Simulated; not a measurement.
# Se8Al4Li4, r2SCAN: a self-consistent calculation at fixed positions

Program: an electronic-structure code (development build), plane waves with its own PAW datasets. The cell is a slab in vacuum. It was generated, and needn't be a real material.

## Input

Lengths are in Å, energies in eV and positions fractional. Keys for the starting density, mixing and convergence are left out.

```yaml
crystal:
  lattice:
    - [6.141747, 0.0, 0.0]
    - [-0.047594, 6.736075, 0.0]
    - [0.0, 0.0, 20.137323]
  atoms:
    - { symbol: Se, position: [0.569832, 0.051553, 0.347128] }
    - { symbol: Se, position: [0.10593, 0.936718, 0.256772] }
    - { symbol: Se, position: [0.106387, 0.460849, 0.154083] }
    - { symbol: Se, position: [0.624271, 0.572782, 0.051731] }
    - { symbol: Se, position: [0.039683, 0.42517, 0.352161] }
    - { symbol: Se, position: [0.552882, 0.62391, 0.236881] }
    - { symbol: Se, position: [0.568148, 0.094235, 0.151643] }
    - { symbol: Se, position: [0.132971, 0.918471, 0.050147] }
    - { symbol: Al, position: [0.975251, 0.104504, 0.345769] }
    - { symbol: Al, position: [0.451438, 0.903314, 0.250858] }
    - { symbol: Al, position: [0.48327, 0.427952, 0.144565] }
    - { symbol: Al, position: [0.00192, 0.576464, 0.06122] }
    - { symbol: Li, position: [0.967569, 0.088682, 0.144663] }
    - { symbol: Li, position: [0.522107, 0.933161, 0.04524] }
    - { symbol: Li, position: [0.425537, 0.401781, 0.343694] }
    - { symbol: Li, position: [0.958993, 0.589524, 0.245088] }
kpoints:
  mp_grid: { grid: [3, 3, 1], shift: [0.5, 0.0, 0.0] }
magnetization:
  spin_polarized: false
scf:
  occupations: { method: fermi_dirac }
  lower_state_search: "off"
hamiltonian:
  pseudopotentials: { kind: paw }
  xc: r2scan
basis:
  ecutwfc: 500
```

## Result

- Free energy: -46820.3722 eV per cell, -2926.2733 eV per atom (its zero depends on the PAW datasets)
- Energy extrapolated to zero smearing: -46820.3720 eV per cell
- Valence electrons: 152
- k-points at the start of the run: 5
- Spin: not polarised

Electrons near each atom are the smooth valence density's integral over a sphere (radii in Å: Se 1.40, Al 1.40, Li 1.40). The spheres may overlap, only waves up to 11 Å⁻¹ are summed, and the values aren't ionic charges.

| Atom | Electrons |
|---|---|
| Se 1 | 15.18 |
| Se 2 | 15.40 |
| Se 3 | 15.43 |
| Se 4 | 15.26 |
| Se 5 | 15.19 |
| Se 6 | 15.50 |
| Se 7 | 15.27 |
| Se 8 | 15.09 |
| Al 9 | 2.23 |
| Al 10 | 3.08 |
| Al 11 | 2.50 |
| Al 12 | 2.33 |
| Li 13 | 2.81 |
| Li 14 | 2.78 |
| Li 15 | 2.66 |
| Li 16 | 3.07 |

Long-wave Fourier components of the smooth valence density, as its integral over the cell times exp(-iG·r), in electrons:

| h k l | d, Å | Re | Im |
|---|---|---|---|
| 0 0 1 | 20.137 | 36.2 | -110 |
| 0 0 2 | 10.069 | -30.5 | -23.0 |
| 0 1 0 | 6.736 | 1.47 | 6.22 |
| 0 0 3 | 6.712 | 17.3 | -13.7 |
| 0 1 1 | 6.388 | -0.97 | 14.2 |
| 0 1 -1 | 6.388 | -2.20 | 16.8 |
| 1 0 0 | 6.142 | -3.50 | -5.30 |
| 1 0 1 | 5.875 | -8.93 | 0.79 |
| 1 0 -1 | 5.875 | 0.70 | -4.48 |
| 0 1 2 | 5.599 | 8.73 | 7.42 |
| 0 1 -2 | 5.599 | -11.9 | -1.04 |
| 1 0 2 | 5.243 | -1.25 | 9.32 |
| 1 0 -2 | 5.243 | 3.34 | -1.27 |
| 0 0 4 | 5.034 | -10.1 | -27.4 |

This state isn't known to be the ground state.
